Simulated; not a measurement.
# Be9O9, PBE +U: a self-consistent calculation at fixed positions

Program: an electronic-structure code (development build), plane waves with its own PAW datasets. The cell is a slab in vacuum. It was generated, and needn't be a real material.

## Input

Lengths are in Å, energies in eV and positions fractional. Keys for the starting density, mixing and convergence are left out.

```yaml
crystal:
  lattice:
    - [7.97641417, 0.0, 0.0]
    - [-3.98820709, 6.90777731, 0.0]
    - [0.0, 0.0, 12.0]
  atoms:
    - { symbol: Be, position: [0.013996816, 0.006998408, 0.5] }
    - { symbol: Be, position: [0.0, 0.333333333, 0.5] }
    - { symbol: Be, position: [0.0, 0.666666667, 0.5] }
    - { symbol: Be, position: [0.333333333, 0.0, 0.5] }
    - { symbol: Be, position: [0.333333333, 0.333333333, 0.5] }
    - { symbol: Be, position: [0.333333333, 0.666666667, 0.5] }
    - { symbol: Be, position: [0.659668259, 0.006998408, 0.5] }
    - { symbol: Be, position: [0.666666667, 0.333333333, 0.5] }
    - { symbol: Be, position: [0.659668259, 0.652669851, 0.5] }
    - { symbol: O, position: [0.111111111, 0.222222222, 0.5] }
    - { symbol: O, position: [0.111111111, 0.555555556, 0.5] }
    - { symbol: O, position: [0.111111111, 0.888888889, 0.5] }
    - { symbol: O, position: [0.444444444, 0.222222222, 0.5] }
    - { symbol: O, position: [0.444444444, 0.555555556, 0.5] }
    - { symbol: O, position: [0.444444444, 0.888888889, 0.5] }
    - { symbol: O, position: [0.777777778, 0.222222222, 0.5] }
    - { symbol: O, position: [0.777777778, 0.555555556, 0.5] }
    - { symbol: O, position: [0.777777778, 0.888888889, 0.5], spin: 1.0 }
kpoints:
  mp_grid: { grid: [3, 3, 1], shift: [0.0, 0.0, 0.0] }
magnetization:
  spin_polarized: true
scf:
  occupations: { method: fermi_dirac }
hamiltonian:
  pseudopotentials: { kind: paw }
  xc: pbe
  hubbard:
    projectors: all-electron-ortho-atomic
    sites: [{ species: O, l: p, u_eff: 5.99 }]
basis:
  ecutwfc: 420
total_charge: 1
```

## Result

- Free energy: -5951.5651 eV per cell, -330.6425 eV per atom (its zero depends on the PAW datasets)
- Energy extrapolated to zero smearing: -5951.5651 eV per cell
- Valence electrons: 71
- k-points at the start of the run: 3
- Spin: collinear
- Total spin moment of the cell: about 1.0 μB

Electrons near each atom are the smooth valence density's integral over a sphere (radii in Å: Be 1.31, O 0.95). The spheres may overlap, only waves up to 11 Å⁻¹ are summed, and the values aren't ionic charges. The spin moments are the program's own, from other spheres that don't overlap.

| Atom | Electrons | Spin moment, μB |
|---|---|---|
| Be 1 | 4.81 | 0.00 |
| Be 2 | 4.78 | 0.00 |
| Be 3 | 4.78 | 0.00 |
| Be 4 | 4.78 | 0.00 |
| Be 5 | 4.78 | 0.00 |
| Be 6 | 4.78 | 0.00 |
| Be 7 | 4.81 | 0.00 |
| Be 8 | 4.78 | 0.00 |
| Be 9 | 4.81 | 0.00 |
| O 10 | 6.01 | 0.00 |
| O 11 | 5.99 | 0.00 |
| O 12 | 6.01 | 0.00 |
| O 13 | 5.99 | 0.00 |
| O 14 | 6.01 | 0.00 |
| O 15 | 6.01 | 0.00 |
| O 16 | 6.01 | 0.00 |
| O 17 | 6.01 | 0.00 |
| O 18 | 5.60 | 0.67 |

Long-wave Fourier components of the smooth valence density, as its integral over the cell times exp(-iG·r), in electrons:

| h k l | d, Å | Re | Im |
|---|---|---|---|
| 0 0 1 | 12.000 | -69.0 | 0.00 |
| 1 0 0 | 6.908 | -0.18 | -0.63 |
| 0 1 0 | 6.908 | -0.45 | -0.47 |
| 1 -1 0 | 6.908 | -0.45 | -0.47 |
| 0 0 2 | 6.000 | 63.3 | 0.00 |
| 0 1 1 | 5.987 | 0.41 | 0.43 |
| 0 1 -1 | 5.987 | 0.41 | 0.43 |
| 1 0 1 | 5.987 | 0.17 | 0.57 |
| 1 0 -1 | 5.987 | 0.17 | 0.57 |
| 1 -1 1 | 5.987 | 0.41 | 0.43 |
| 1 -1 -1 | 5.987 | 0.41 | 0.43 |
| 0 1 2 | 4.530 | -0.31 | -0.33 |
| 0 1 -2 | 4.530 | -0.31 | -0.33 |
| 1 0 2 | 4.530 | -0.13 | -0.44 |

This state isn't known to be the ground state.
